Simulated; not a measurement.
# CrKS7P2, LDA: a self-consistent calculation at fixed positions

Program: an electronic-structure code (development build), plane waves with its own PAW datasets. The cell is a crystal's, with a point defect. It was generated, and needn't be a real material.

## Input

Lengths are in Å, energies in eV and positions fractional. Keys for the starting density, mixing and convergence are left out.

```yaml
crystal:
  lattice:
    - [4.372802, 4.751374, -0.174535]
    - [4.471397, -4.83896, -0.105377]
    - [1.1146, 0.036049, -6.390583]
  atoms:
    - { symbol: Cr, position: [0.492812, 0.499056, 0.992736] }
    - { symbol: K, position: [0.073232, 0.901125, 0.493784] }
    - { symbol: S, position: [0.057399, 0.352071, 0.900332] }
    - { symbol: P, position: [0.651739, 0.95062, 0.088284] }
    - { symbol: P, position: [0.831449, 0.46124, 0.769883] }
    - { symbol: S, position: [0.525561, 0.179056, 0.24299] }
    - { symbol: S, position: [0.50646, 0.859715, 0.817739] }
    - { symbol: S, position: [0.152076, 0.472925, 0.179862] }
    - { symbol: S, position: [0.315186, 0.362706, 0.733241] }
    - { symbol: S, position: [0.630677, 0.694512, 0.269612] }
    - { symbol: S, position: [0.967584, 0.017013, 0.008447] }
kpoints:
  mp_grid: { grid: [3, 3, 3], shift: [0.5, 0.0, 0.5] }
magnetization:
  spin_polarized: false
scf:
  occupations: { method: fermi_dirac }
  lower_state_search: "off"
hamiltonian:
  pseudopotentials: { kind: paw }
  xc: lda
basis:
  ecutwfc: 420
```

## Result

- Free energy: -12358.0241 eV per cell, -1123.4567 eV per atom (its zero depends on the PAW datasets)
- Energy extrapolated to zero smearing: -12357.9041 eV per cell
- Valence electrons: 75
- k-points at the start of the run: 14
- Spin: not polarised

Electrons near each atom are the smooth valence density's integral over a sphere (radii in Å: Cr 1.40, K 1.40, S 1.32, P 1.39). The spheres may overlap, only waves up to 11 Å⁻¹ are summed, and the values aren't ionic charges.

| Atom | Electrons |
|---|---|
| Cr 1 | 13.35 |
| K 2 | 7.78 |
| S 3 | 6.22 |
| P 4 | 5.61 |
| P 5 | 4.73 |
| S 6 | 5.34 |
| S 7 | 5.20 |
| S 8 | 5.24 |
| S 9 | 5.66 |
| S 10 | 5.52 |
| S 11 | 5.48 |

Long-wave Fourier components of the smooth valence density, as its integral over the cell times exp(-iG·r), in electrons:

| h k l | d, Å | Re | Im |
|---|---|---|---|
| 0 1 0 | 6.501 | -9.12 | -0.42 |
| 1 0 0 | 6.357 | -9.06 | -1.95 |
| 0 0 1 | 6.352 | 21.0 | -0.21 |
| 0 1 1 | 4.905 | -9.92 | -9.86 |
| 1 0 1 | 4.900 | -8.49 | 6.61 |
| 1 -1 0 | 4.794 | 15.6 | 7.08 |
| 1 1 0 | 4.332 | 4.86 | 2.43 |
| 0 1 -1 | 4.251 | -15.3 | -1.57 |
| 1 0 -1 | 4.173 | -15.0 | 0.18 |
| 1 1 1 | 3.974 | 8.90 | -0.49 |
| 1 -1 1 | 3.855 | 6.05 | 13.1 |
| 1 -1 -1 | 3.799 | 8.44 | 13.4 |
| 1 1 -1 | 3.282 | -2.14 | -0.27 |
| 0 2 0 | 3.251 | 14.6 | 11.9 |

This state isn't known to be the ground state.
